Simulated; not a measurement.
# AuIn2, r2SCAN: a self-consistent calculation at fixed positions

Program: an electronic-structure code (development build), plane waves with its own PAW datasets. The cell matches entry 9009001 of the Crystallography Open Database, at 0.996 times its volume per atom.

## Input

Lengths are in Å, energies in eV and positions fractional. Keys for the starting density, mixing and convergence are left out.

```yaml
crystal:
  lattice:
    - [0.0, 3.246581, 3.246581]
    - [3.246581, 0.0, 3.246581]
    - [3.246581, 3.246581, 0.0]
  atoms:
    - { symbol: Au, position: [0.0, 0.0, 0.0] }
    - { symbol: In, position: [0.25, 0.25, 0.25] }
    - { symbol: In, position: [0.75, 0.75, 0.75] }
kpoints:
  mp_grid: { grid: [5, 5, 5], shift: [0.0, 0.0, 0.0] }
magnetization:
  spin_polarized: false
scf:
  occupations: { method: fermi_dirac, width: 0.1216 }
  lower_state_search: "off"
hamiltonian:
  pseudopotentials: { kind: paw }
  xc: r2scan
basis:
  ecutwfc: 500
```

## Result

- Free energy: -24388.0841 eV per cell, -8129.3614 eV per atom (its zero depends on the PAW datasets)
- Energy extrapolated to zero smearing: -24388.0562 eV per cell
- Valence electrons: 45
- k-points at the start of the run: 10
- Spin: not polarised

Electrons near each atom are the smooth valence density's integral over a sphere (radii in Å: Au 1.40, In 1.40). The spheres may overlap, only waves up to 11 Å⁻¹ are summed, and the values aren't ionic charges.

| Atom | Electrons |
|---|---|
| Au 1 | 18.02 |
| In 2 | 11.48 |
| In 3 | 11.48 |

Long-wave Fourier components of the smooth valence density, as its integral over the cell times exp(-iG·r), in electrons:

| h k l | d, Å | Re | Im |
|---|---|---|---|
| 0 0 1 | 3.749 | 13.8 | 0.00 |
| 0 1 0 | 3.749 | 13.8 | 0.00 |
| 1 0 0 | 3.749 | 13.8 | 0.00 |
| 1 1 1 | 3.749 | 13.8 | 0.00 |
| 0 1 1 | 3.247 | -3.60 | 0.00 |
| 1 0 1 | 3.247 | -3.60 | 0.00 |
| 1 1 0 | 3.247 | -3.60 | 0.00 |
| 0 1 -1 | 2.296 | 20.0 | 0.00 |
| 1 0 -1 | 2.296 | 20.0 | 0.00 |
| 1 1 2 | 2.296 | 20.0 | 0.00 |
| 1 2 1 | 2.296 | 20.0 | 0.00 |
| 1 -1 0 | 2.296 | 20.0 | 0.00 |
| 2 1 1 | 2.296 | 20.0 | 0.00 |
| 0 1 2 | 1.958 | 6.70 | 0.00 |

This state isn't known to be the ground state.
